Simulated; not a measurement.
# O6AuRe3, PBE: a self-consistent calculation at fixed positions

Program: an electronic-structure code (development build), plane waves with its own PAW datasets. The cell is a known structure type with other elements put in, at an estimated volume. It was generated, and needn't be a real material.

## Input

Lengths are in Å, energies in eV and positions fractional. Keys for the starting density, mixing and convergence are left out.

```yaml
crystal:
  lattice:
    - [3.312756, 0.0, 0.0]
    - [-0.094132, 5.049183, 0.0]
    - [-1.421481, -0.083117, 6.211427]
  atoms:
    - { symbol: O, position: [0.13, 0.797, 0.793] }
    - { symbol: O, position: [0.87, 0.203, 0.207] }
    - { symbol: Au, position: [0.0, 0.0, 0.0] }
    - { symbol: Re, position: [0.0, 0.0, 0.5] }
    - { symbol: O, position: [0.162, 0.303, 0.885] }
    - { symbol: O, position: [0.838, 0.697, 0.115] }
    - { symbol: Re, position: [0.39013, 0.47242, 0.23472] }
    - { symbol: Re, position: [0.60987, 0.52758, 0.76528] }
    - { symbol: O, position: [0.484, 0.741, 0.4778] }
    - { symbol: O, position: [0.516, 0.259, 0.5222] }
kpoints:
  mp_grid: { grid: [6, 4, 3], shift: [0.5, 0.5, 0.0] }
magnetization:
  spin_polarized: false
scf:
  occupations: { method: fermi_dirac }
  lower_state_search: "off"
hamiltonian:
  pseudopotentials: { kind: paw }
  xc: pbe
basis:
  ecutwfc: 420
```

## Result

- Free energy: -49141.9195 eV per cell, -4914.1919 eV per atom (its zero depends on the PAW datasets)
- Energy extrapolated to zero smearing: -49141.7967 eV per cell
- Valence electrons: 100
- k-points at the start of the run: 36
- Spin: not polarised

Electrons near each atom are the smooth valence density's integral over a sphere (radii in Å: O 0.95, Au 1.40, Re 1.40). The spheres may overlap, only waves up to 11 Å⁻¹ are summed, and the values aren't ionic charges.

| Atom | Electrons |
|---|---|
| O 1 | 5.92 |
| O 2 | 5.92 |
| Au 3 | 19.61 |
| Re 4 | 13.87 |
| O 5 | 5.84 |
| O 6 | 5.84 |
| Re 7 | 13.82 |
| Re 8 | 13.82 |
| O 9 | 5.79 |
| O 10 | 5.79 |

Long-wave Fourier components of the smooth valence density, as its integral over the cell times exp(-iG·r), in electrons:

| h k l | d, Å | Re | Im |
|---|---|---|---|
| 0 0 1 | 6.211 | 6.57 | 0.00 |
| 0 1 0 | 5.049 | 3.28 | 0.00 |
| 0 1 -1 | 3.944 | 5.66 | 0.00 |
| 0 1 1 | 3.892 | -4.38 | 0.00 |
| 1 0 0 | 3.229 | 9.54 | 0.00 |
| 1 0 -1 | 3.169 | 15.9 | 0.00 |
| 0 0 2 | 3.106 | 5.76 | 0.00 |
| 1 -1 0 | 2.747 | 31.7 | 0.00 |
| 1 -1 -1 | 2.701 | -3.37 | 0.00 |
| 1 1 0 | 2.694 | 27.7 | 0.00 |
| 1 1 -1 | 2.667 | -8.63 | 0.00 |
| 0 1 -2 | 2.661 | 27.6 | 0.00 |
| 1 0 1 | 2.634 | 15.5 | 0.00 |
| 0 1 2 | 2.630 | 28.9 | 0.00 |

This state isn't known to be the ground state.
